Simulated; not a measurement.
# Hf6Si6Ni4, a composed functional: a self-consistent calculation at fixed positions

Program: an electronic-structure code (development build), plane waves with its own PAW datasets. The cell is a slab in vacuum. It was generated, and needn't be a real material.

## Input

Lengths are in Å, energies in eV and positions fractional. Keys for the starting density, mixing and convergence are left out.

```yaml
crystal:
  lattice:
    - [3.972036, 0.0, 0.0]
    - [2.029768, 4.961497, 0.0]
    - [0.0, 0.0, 28.37244103]
  atoms:
    - { symbol: Hf, position: [0.118726, 0.72774, 0.29958649] }
    - { symbol: Hf, position: [0.807444, 0.27517, 0.53207015] }
    - { symbol: Si, position: [0.815578, 0.31433, 0.3013622] }
    - { symbol: Si, position: [0.097074, 0.704346, 0.53627548] }
    - { symbol: Si, position: [0.11772, 0.767511, 0.39967453] }
    - { symbol: Si, position: [0.810046, 0.216422, 0.62580114] }
    - { symbol: Si, position: [0.906505, 0.207409, 0.43240638] }
    - { symbol: Si, position: [0.999768, 0.802912, 0.66688683] }
    - { symbol: Ni, position: [0.653568, 0.540977, 0.37928076] }
    - { symbol: Ni, position: [0.265302, 0.418954, 0.60572655] }
    - { symbol: Ni, position: [0.222864, 0.436222, 0.45889173] }
    - { symbol: Ni, position: [0.582732, 0.573986, 0.67953397] }
    - { symbol: Hf, position: [0.40723, 0.151961, 0.36114458] }
    - { symbol: Hf, position: [0.5239, 0.848891, 0.58999586] }
    - { symbol: Hf, position: [0.527415, 0.852481, 0.46653949] }
    - { symbol: Hf, position: [0.347665, 0.174369, 0.70041351] }
kpoints:
  mp_grid: { grid: [5, 4, 1], shift: [0.0, 0.0, 0.0] }
magnetization:
  spin_polarized: false
scf:
  occupations: { method: fermi_dirac }
  lower_state_search: "off"
hamiltonian:
  pseudopotentials: { kind: paw }
  xc: { exchange: r2scan, correlation: pbe }
efield:
  axis: 3
  dipole_correction: true
basis:
  ecutwfc: 500
```

## Result

- Free energy: -121604.4905 eV per cell, -7600.2807 eV per atom (its zero depends on the PAW datasets)
- Energy extrapolated to zero smearing: -121604.3413 eV per cell
- Valence electrons: 252
- k-points at the start of the run: 11
- Spin: not polarised

Electrons near each atom are the smooth valence density's integral over a sphere (radii in Å: Hf 1.40, Si 1.40, Ni 1.38). The spheres may overlap, only waves up to 11 Å⁻¹ are summed, and the values aren't ionic charges.

| Atom | Electrons |
|---|---|
| Hf 1 | 23.68 |
| Hf 2 | 23.85 |
| Si 3 | 3.38 |
| Si 4 | 3.68 |
| Si 5 | 3.97 |
| Si 6 | 3.99 |
| Si 7 | 3.92 |
| Si 8 | 3.69 |
| Ni 9 | 18.12 |
| Ni 10 | 18.06 |
| Ni 11 | 17.96 |
| Ni 12 | 17.90 |
| Hf 13 | 23.93 |
| Hf 14 | 23.97 |
| Hf 15 | 23.91 |
| Hf 16 | 23.69 |

Long-wave Fourier components of the smooth valence density, as the integral over the cell of the density times exp(-iG·r), in electrons:

| h k l | d, Å | Re | Im |
|---|---|---|---|
| 0 0 1 | 28.372 | -174 | 3.60 |
| 0 0 2 | 14.186 | 23.3 | -2.04 |
| 0 0 3 | 9.457 | 53.3 | -2.15 |
| 0 0 4 | 7.093 | -21.8 | 1.46 |
| 0 0 5 | 5.675 | -27.3 | 5.11 |
| 0 1 0 | 4.962 | -16.3 | -4.77 |
| 0 1 1 | 4.887 | 32.0 | 5.43 |
| 0 1 -1 | 4.887 | -8.69 | 4.86 |
| 0 0 6 | 4.729 | 18.3 | -6.14 |
| 0 1 2 | 4.683 | -8.45 | -3.51 |
| 0 1 -2 | 4.683 | 6.34 | -5.87 |
| 0 1 3 | 4.394 | -26.1 | 2.17 |
| 0 1 -3 | 4.394 | 10.0 | 1.08 |
| 0 1 4 | 4.066 | 19.8 | -7.39 |

This state isn't known to be the ground state. Spin polarisation was switched off, and a magnetic state may lie much lower.
